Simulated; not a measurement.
# Ga4Ag3Cu, PBE: a self-consistent calculation at fixed positions

Program: an electronic-structure code (development build), plane waves with its own PAW datasets. The cell is a crystal's, with a point defect. It was generated, and needn't be a real material.

## Input

Lengths are in Å, energies in eV and positions fractional. Keys for the starting density, mixing and convergence are left out.

```yaml
crystal:
  lattice:
    - [6.325173, -0.0547, 0.042876]
    - [-0.0547, 6.447333, -0.044251]
    - [0.021438, -0.022125, 3.104292]
  atoms:
    - { symbol: Ga, position: [0.251328, 0.297267, 0.434465] }
    - { symbol: Ga, position: [0.273676, 0.801623, 0.541964] }
    - { symbol: Ga, position: [0.748749, 0.264196, 0.592042] }
    - { symbol: Ga, position: [0.741924, 0.75697, 0.466725] }
    - { symbol: Ag, position: [0.95819, 0.01616, 0.082253] }
    - { symbol: Ag, position: [0.033764, 0.479089, 0.057158] }
    - { symbol: Cu, position: [0.500215, 0.027069, 0.010581] }
    - { symbol: Ag, position: [0.520765, 0.540861, 0.000802] }
kpoints:
  mp_grid: { grid: [3, 3, 6], shift: [0.0, 0.5, 0.0] }
magnetization:
  spin_polarized: false
scf:
  occupations: { method: fermi_dirac }
  lower_state_search: "off"
hamiltonian:
  pseudopotentials: { kind: paw }
  xc: pbe
basis:
  ecutwfc: 420
```

## Result

- Free energy: -44526.9446 eV per cell, -5565.8681 eV per atom (its zero depends on the PAW datasets)
- Energy extrapolated to zero smearing: -44526.9049 eV per cell
- Valence electrons: 128
- k-points at the start of the run: 28
- Spin: not polarised

Electrons near each atom are the smooth valence density's integral over a sphere (radii in Å: Ga 1.40, Ag 1.40, Cu 1.40). The spheres may overlap, only waves up to 11 Å⁻¹ are summed, and the values aren't ionic charges.

| Atom | Electrons |
|---|---|
| Ga 1 | 12.35 |
| Ga 2 | 12.02 |
| Ga 3 | 12.17 |
| Ga 4 | 12.19 |
| Ag 5 | 18.22 |
| Ag 6 | 18.36 |
| Cu 7 | 18.55 |
| Ag 8 | 18.31 |

Long-wave Fourier components of the smooth valence density, as its integral over the cell times exp(-iG·r), in electrons:

| h k l | d, Å | Re | Im |
|---|---|---|---|
| 0 1 0 | 6.446 | 0.74 | -2.70 |
| 1 0 0 | 6.324 | -3.97 | 3.21 |
| 1 -1 0 | 4.553 | -1.34 | 11.2 |
| 1 1 0 | 4.476 | -2.87 | -1.90 |
| 0 2 0 | 3.223 | 17.5 | 2.74 |
| 2 0 0 | 3.162 | 13.9 | -0.46 |
| 0 0 1 | 3.104 | 16.8 | -10.2 |
| 1 -2 0 | 2.892 | -9.34 | -11.8 |
| 2 -1 0 | 2.858 | 3.27 | 16.4 |
| 1 2 0 | 2.852 | 10.6 | 9.36 |
| 2 1 0 | 2.820 | 1.68 | 13.2 |
| 0 1 -1 | 2.812 | 1.69 | -2.14 |
| 1 0 1 | 2.801 | -6.69 | -6.71 |
| 0 1 1 | 2.782 | 1.27 | -4.76 |

This state isn't known to be the ground state.
